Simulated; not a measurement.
# HfF6Rb2, a composed functional: a self-consistent calculation at fixed positions

Program: an electronic-structure code (development build), plane waves with its own PAW datasets. The cell matches entry 1534288 of the Crystallography Open Database, at 1.005 times its volume per atom.

## Input

Lengths are in Å, energies in eV and positions fractional. Keys for the starting density, mixing and convergence are left out.

```yaml
crystal:
  lattice:
    - [6.1435, 0.0, 0.0]
    - [-3.07175, 5.320427, 0.0]
    - [0.0, 0.0, 4.822457]
  atoms:
    - { symbol: Hf, position: [0.0, 0.0, 0.0] }
    - { symbol: F, position: [0.167, 0.833, 0.206] }
    - { symbol: F, position: [0.167, 0.334, 0.206] }
    - { symbol: F, position: [0.666, 0.833, 0.206] }
    - { symbol: F, position: [0.833, 0.167, 0.794] }
    - { symbol: F, position: [0.334, 0.167, 0.794] }
    - { symbol: F, position: [0.833, 0.666, 0.794] }
    - { symbol: Rb, position: [0.3333, 0.6667, 0.691] }
    - { symbol: Rb, position: [0.6667, 0.3333, 0.309] }
kpoints:
  mp_grid: { grid: [4, 4, 4], shift: [0.0, 0.0, 0.0] }
magnetization:
  spin_polarized: false
scf:
  occupations: { method: fermi_dirac }
  lower_state_search: "off"
hamiltonian:
  pseudopotentials: { kind: paw }
  xc: { exchange: r2scan, correlation: pbe }
basis:
  ecutwfc: 500
```

## Result

- Free energy: -27160.3618 eV per cell, -3017.8180 eV per atom (its zero depends on the PAW datasets)
- Energy extrapolated to zero smearing: -27160.3618 eV per cell
- Valence electrons: 86
- k-points at the start of the run: 24
- Spin: not polarised

Electrons near each atom are the smooth valence density's integral over a sphere (radii in Å: Hf 1.40, F 0.96, Rb 1.40). The spheres may overlap, only waves up to 11 Å⁻¹ are summed, and the values aren't ionic charges.

| Atom | Electrons |
|---|---|
| Hf 1 | 24.28 |
| F 2 | 6.77 |
| F 3 | 6.77 |
| F 4 | 6.77 |
| F 5 | 6.77 |
| F 6 | 6.77 |
| F 7 | 6.77 |
| Rb 8 | 7.46 |
| Rb 9 | 7.46 |

Long-wave Fourier components of the smooth valence density, as its integral over the cell times exp(-iG·r), in electrons:

| h k l | d, Å | Re | Im |
|---|---|---|---|
| 1 -1 0 | 5.320 | 21.8 | 0.00 |
| 0 1 0 | 5.320 | 21.8 | 0.00 |
| 1 0 0 | 5.320 | 21.8 | 0.00 |
| 0 0 1 | 4.822 | 27.5 | 0.00 |
| 1 -1 1 | 3.573 | 24.3 | 0.00 |
| 1 -1 -1 | 3.573 | 20.6 | 0.00 |
| 0 1 1 | 3.573 | 24.3 | 0.00 |
| 0 1 -1 | 3.573 | 20.6 | 0.00 |
| 1 0 1 | 3.573 | 20.6 | 0.00 |
| 1 0 -1 | 3.573 | 24.3 | 0.00 |
| 1 -2 0 | 3.072 | 14.9 | 0.00 |
| 2 -1 0 | 3.072 | 14.9 | 0.00 |
| 1 1 0 | 3.072 | 14.9 | 0.00 |
| 2 -2 0 | 2.660 | -3.13 | 0.00 |

This state isn't known to be the ground state.
